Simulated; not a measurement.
# Pt3Sb3Ru3, a composed functional: a self-consistent calculation at fixed positions

Program: an electronic-structure code (development build), plane waves with its own PAW datasets. The cell is disordered. It was generated, and needn't be a real material.

## Input

Lengths are in Å, energies in eV and positions fractional. Keys for the starting density, mixing and convergence are left out.

```yaml
crystal:
  lattice:
    - [6.074079, 0.225457, 0.099615]
    - [0.695573, 5.036254, -0.583906]
    - [-1.724743, 0.288276, 5.143875]
  atoms:
    - { symbol: Pt, position: [0.195286, 0.914737, 0.194266] }
    - { symbol: Sb, position: [0.545712, 0.769456, 0.592862] }
    - { symbol: Sb, position: [0.973948, 0.578673, 0.857484] }
    - { symbol: Sb, position: [0.363191, 0.241913, 0.952895] }
    - { symbol: Ru, position: [0.601638, 0.767689, 0.098848] }
    - { symbol: Ru, position: [0.03431, 0.001964, 0.610747] }
    - { symbol: Ru, position: [0.815709, 0.261634, 0.171681] }
    - { symbol: Pt, position: [0.227843, 0.444915, 0.352843] }
    - { symbol: Pt, position: [0.630221, 0.259228, 0.657346] }
kpoints:
  mp_grid: { grid: [3, 4, 4], shift: [0.5, 0.0, 0.5] }
magnetization:
  spin_polarized: false
scf:
  occupations: { method: fermi_dirac }
  lower_state_search: "off"
hamiltonian:
  pseudopotentials: { kind: paw }
  xc: { exchange: { b88: 0.31, slater: 0.69 }, correlation: lyp }
basis:
  ecutwfc: 420
```

## Result

- Free energy: -73119.7113 eV per cell, -8124.4124 eV per atom (its zero depends on the PAW datasets)
- Energy extrapolated to zero smearing: -73119.5459 eV per cell
- Valence electrons: 147
- k-points at the start of the run: 24
- Spin: not polarised

Electrons near each atom are the smooth valence density's integral over a sphere (radii in Å: Pt 1.40, Sb 1.40, Ru 1.40). The spheres may overlap, only waves up to 11 Å⁻¹ are summed, and the values aren't ionic charges.

| Atom | Electrons |
|---|---|
| Pt 1 | 17.29 |
| Sb 2 | 13.49 |
| Sb 3 | 13.42 |
| Sb 4 | 13.50 |
| Ru 5 | 15.12 |
| Ru 6 | 15.03 |
| Ru 7 | 15.10 |
| Pt 8 | 17.20 |
| Pt 9 | 17.28 |

Long-wave Fourier components of the smooth valence density, as its integral over the cell times exp(-iG·r), in electrons:

| h k l | d, Å | Re | Im |
|---|---|---|---|
| 1 0 0 | 5.736 | -3.19 | -4.66 |
| 0 0 1 | 5.176 | 3.86 | -4.79 |
| 0 1 0 | 5.036 | 3.16 | -6.87 |
| 1 0 -1 | 4.551 | 16.5 | 6.27 |
| 1 1 0 | 4.098 | 5.35 | -4.86 |
| 0 1 -1 | 3.705 | -6.41 | 0.78 |
| 1 1 -1 | 3.688 | -6.36 | 0.36 |
| 1 -1 0 | 3.533 | -1.45 | -1.18 |
| 0 1 1 | 3.521 | 0.70 | 0.19 |
| 1 0 1 | 3.387 | -14.6 | -1.91 |
| 1 -1 -1 | 3.133 | -21.0 | -15.3 |
| 2 0 -1 | 2.886 | -7.28 | -16.5 |
| 1 1 1 | 2.884 | -25.8 | -9.04 |
| 2 0 0 | 2.868 | 0.09 | -19.2 |

This state isn't known to be the ground state.
